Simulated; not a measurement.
# Au4I4Pb4, a composed functional: a self-consistent calculation at fixed positions

Program: an electronic-structure code (development build), plane waves with its own PAW datasets. The cell is a known structure type with other elements put in, at an estimated volume. It was generated, and needn't be a real material.

## Input

Lengths are in Å, energies in eV and positions fractional. Keys for the starting density, mixing and convergence are left out.

```yaml
crystal:
  lattice:
    - [8.372981, 0.0, 0.0]
    - [0.0, 4.0634, 0.0]
    - [0.0, 0.0, 10.180402]
  atoms:
    - { symbol: Au, position: [0.87147, 0.25, 0.37255] }
    - { symbol: Au, position: [0.62853, 0.75, 0.87255] }
    - { symbol: Au, position: [0.37147, 0.25, 0.12745] }
    - { symbol: Au, position: [0.12853, 0.75, 0.62745] }
    - { symbol: I, position: [0.01489, 0.75, 0.17185] }
    - { symbol: I, position: [0.48511, 0.25, 0.67185] }
    - { symbol: I, position: [0.51489, 0.75, 0.32815] }
    - { symbol: I, position: [0.98511, 0.25, 0.82815] }
    - { symbol: Pb, position: [0.1694, 0.25, 0.4485] }
    - { symbol: Pb, position: [0.3306, 0.75, 0.9485] }
    - { symbol: Pb, position: [0.6694, 0.25, 0.0515] }
    - { symbol: Pb, position: [0.8306, 0.75, 0.5515] }
kpoints:
  mp_grid: { grid: [2, 5, 2], shift: [0.5, 0.0, 0.5] }
magnetization:
  spin_polarized: false
scf:
  occupations: { method: cold, width: 0.1592 }
  lower_state_search: "off"
hamiltonian:
  pseudopotentials: { kind: paw }
  xc: { exchange: r2scan, correlation: pbe }
basis:
  ecutwfc: 500
```

## Result

- Free energy: -130434.2983 eV per cell, -10869.5249 eV per atom (its zero depends on the PAW datasets)
- Energy extrapolated to zero smearing: -130434.2983 eV per cell
- Valence electrons: 200
- k-points at the start of the run: 3
- Spin: not polarised

Electrons near each atom are the smooth valence density's integral over a sphere (radii in Å: Au 1.40, I 1.40, Pb 1.40). The spheres may overlap, only waves up to 11 Å⁻¹ are summed, and the values aren't ionic charges.

| Atom | Electrons |
|---|---|
| Au 1 | 17.93 |
| Au 2 | 17.93 |
| Au 3 | 17.93 |
| Au 4 | 17.93 |
| I 5 | 15.08 |
| I 6 | 15.08 |
| I 7 | 15.08 |
| I 8 | 15.08 |
| Pb 9 | 12.04 |
| Pb 10 | 12.04 |
| Pb 11 | 12.04 |
| Pb 12 | 12.04 |

Long-wave Fourier components of the smooth valence density, as its integral over the cell times exp(-iG·r), in electrons:

| h k l | d, Å | Re | Im |
|---|---|---|---|
| 1 0 1 | 6.467 | -26.4 | 0.00 |
| 1 0 -1 | 6.467 | -26.4 | 0.00 |
| 0 0 2 | 5.090 | 2.07 | 0.00 |
| 1 0 2 | 4.349 | -26.0 | 0.00 |
| 1 0 -2 | 4.349 | 26.0 | 0.00 |
| 2 0 0 | 4.186 | 27.0 | 0.00 |
| 2 0 1 | 3.872 | 22.2 | 0.00 |
| 2 0 -1 | 3.872 | -22.2 | 0.00 |
| 0 1 1 | 3.774 | -9.01 | 0.00 |
| 0 1 -1 | 3.774 | 9.01 | 0.00 |
| 1 1 1 | 3.441 | 3.64 | 0.00 |
| 1 1 -1 | 3.441 | 3.64 | 0.00 |
| 1 -1 1 | 3.441 | -3.64 | 0.00 |
| 1 -1 -1 | 3.441 | -3.64 | 0.00 |

This state isn't known to be the ground state.
